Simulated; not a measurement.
# Rh2BaB2, LDA with spin-orbit coupling: a self-consistent calculation at fixed positions

Program: an electronic-structure code (development build), plane waves with its own PAW datasets. The cell is strained, with displaced atoms. It was generated, and needn't be a real material.

## Input

Lengths are in Å, energies in eV and positions fractional. Keys for the starting density, mixing and convergence are left out.

```yaml
crystal:
  lattice:
    - [0.077328, 3.772953, -0.074559]
    - [3.795333, 0.077328, 0.087861]
    - [1.810093, 2.032266, -5.414198]
  atoms:
    - { symbol: Rh, position: [0.757576, 0.234572, 0.50324] }
    - { symbol: Rh, position: [0.250336, 0.7462, 0.495053] }
    - { symbol: Ba, position: [0.996316, 0.01175, 0.992212] }
    - { symbol: B, position: [0.317738, 0.322251, 0.362832] }
    - { symbol: B, position: [0.669748, 0.687384, 0.641693] }
kpoints:
  mp_grid: { grid: [5, 5, 4], shift: [0.0, 0.5, 0.0] }
magnetization:
  noncollinear: true
  spin_orbit: true
scf:
  occupations: { method: fermi_dirac }
hamiltonian:
  pseudopotentials: { kind: paw_fr }
  xc: lda
basis:
  ecutwfc: 420
```

## Result

- Free energy: -18646.6217 eV per cell, -3729.3243 eV per atom (its zero depends on the PAW datasets)
- Energy extrapolated to zero smearing: -18646.5994 eV per cell
- Valence electrons: 50
- k-points at the start of the run: 51
- Spin: spinor wavefunctions, with every site's spin moment under 0.01 μB

Electrons near each atom are the smooth valence density's integral over a sphere (radii in Å: Rh 1.40, Ba 1.40, B 1.15). The spheres may overlap, only waves up to 11 Å⁻¹ are summed, and the values aren't ionic charges.

| Atom | Electrons |
|---|---|
| Rh 1 | 17.03 |
| Rh 2 | 17.03 |
| Ba 3 | 7.46 |
| B 4 | 3.31 |
| B 5 | 3.25 |

Long-wave Fourier components of the smooth valence density, as its integral over the cell times exp(-iG·r), in electrons:

| h k l | d, Å | Re | Im |
|---|---|---|---|
| 0 0 1 | 5.413 | -25.3 | 0.23 |
| 0 1 0 | 3.631 | 4.08 | -0.24 |
| 1 0 1 | 3.605 | 2.00 | 0.32 |
| 0 1 1 | 3.525 | 2.71 | -0.06 |
| 1 0 0 | 3.514 | 3.46 | 0.03 |
| 1 1 1 | 2.730 | -14.4 | -0.84 |
| 0 0 2 | 2.707 | 21.5 | 0.48 |
| 0 1 -1 | 2.678 | 3.62 | -0.42 |
| 1 0 2 | 2.661 | 6.16 | 0.32 |
| 1 -1 0 | 2.617 | -14.0 | 2.04 |
| 1 0 -1 | 2.555 | 4.40 | 0.05 |
| 0 1 2 | 2.553 | 4.07 | -0.08 |
| 1 1 0 | 2.442 | 18.4 | 0.52 |
| 1 1 2 | 2.433 | 18.3 | 0.93 |

This state isn't known to be the ground state.
